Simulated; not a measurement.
# ScBr4, PBE: a self-consistent calculation at fixed positions

Program: an electronic-structure code (development build), plane waves with its own PAW datasets. The system is an isolated atom, molecule or cluster in a periodic box.

## Input

Lengths are in Å, energies in eV and positions fractional. Keys for the starting density, mixing and convergence are left out.

```yaml
crystal:
  lattice:
    - [13.976002, 0.0, 0.0]
    - [0.0, 13.976002, 0.0]
    - [0.0, 0.0, 13.976002]
  atoms:
    - { symbol: Sc, position: [0.5, 0.5, 0.5] }
    - { symbol: Br, position: [0.702514981, 0.5, 0.5] }
    - { symbol: Br, position: [0.5, 0.702514981, 0.5] }
    - { symbol: Br, position: [0.297485019, 0.5, 0.5] }
    - { symbol: Br, position: [0.5, 0.297485019, 0.5] }
kpoints:
  mp_grid: { grid: [1, 1, 1], shift: [0.0, 0.0, 0.0] }
magnetization:
  spin_polarized: true
scf:
  occupations: { method: fermi_dirac }
hamiltonian:
  pseudopotentials: { kind: paw }
  xc: pbe
basis:
  ecutwfc: 420
```

## Result

- Free energy: -13272.0666 eV per cell, -2654.4133 eV per atom (its zero depends on the PAW datasets)
- Energy extrapolated to zero smearing: -13271.9696 eV per cell
- Valence electrons: 39
- k-points at the start of the run: 1
- Spin: collinear
- Total spin moment of the cell: about 0.8 μB

Electrons near each atom are the smooth valence density's integral over a sphere (radii in Å: Sc 1.40, Br 1.40). The spheres may overlap, only waves up to 11 Å⁻¹ are summed, and the values aren't ionic charges. The spin moments are the program's own, from other spheres that don't overlap.

| Atom | Electrons | Spin moment, μB |
|---|---|---|
| Sc 1 | 9.09 | -0.03 |
| Br 2 | 5.91 | 0.16 |
| Br 3 | 5.91 | 0.16 |
| Br 4 | 5.91 | 0.16 |
| Br 5 | 5.91 | 0.16 |

Long-wave Fourier components of the smooth valence density, as its integral over the cell times exp(-iG·r), in electrons:

| h k l | d, Å | Re | Im |
|---|---|---|---|
| 0 0 1 | 13.976 | -37.5 | 0.00 |
| 0 1 0 | 13.976 | -27.8 | 0.00 |
| 1 0 0 | 13.976 | -27.8 | 0.00 |
| 0 1 1 | 9.883 | 26.8 | 0.00 |
| 0 1 -1 | 9.883 | 26.8 | 0.00 |
| 1 0 1 | 9.883 | 26.8 | 0.00 |
| 1 0 -1 | 9.883 | 26.8 | 0.00 |
| 1 1 0 | 9.883 | 17.5 | 0.00 |
| 1 -1 0 | 9.883 | 17.5 | 0.00 |
| 1 1 1 | 8.069 | -16.9 | 0.00 |
| 1 1 -1 | 8.069 | -16.9 | 0.00 |
| 1 -1 1 | 8.069 | -16.9 | 0.00 |
| 1 -1 -1 | 8.069 | -16.9 | 0.00 |
| 0 0 2 | 6.988 | 33.4 | 0.00 |

This state isn't known to be the ground state.
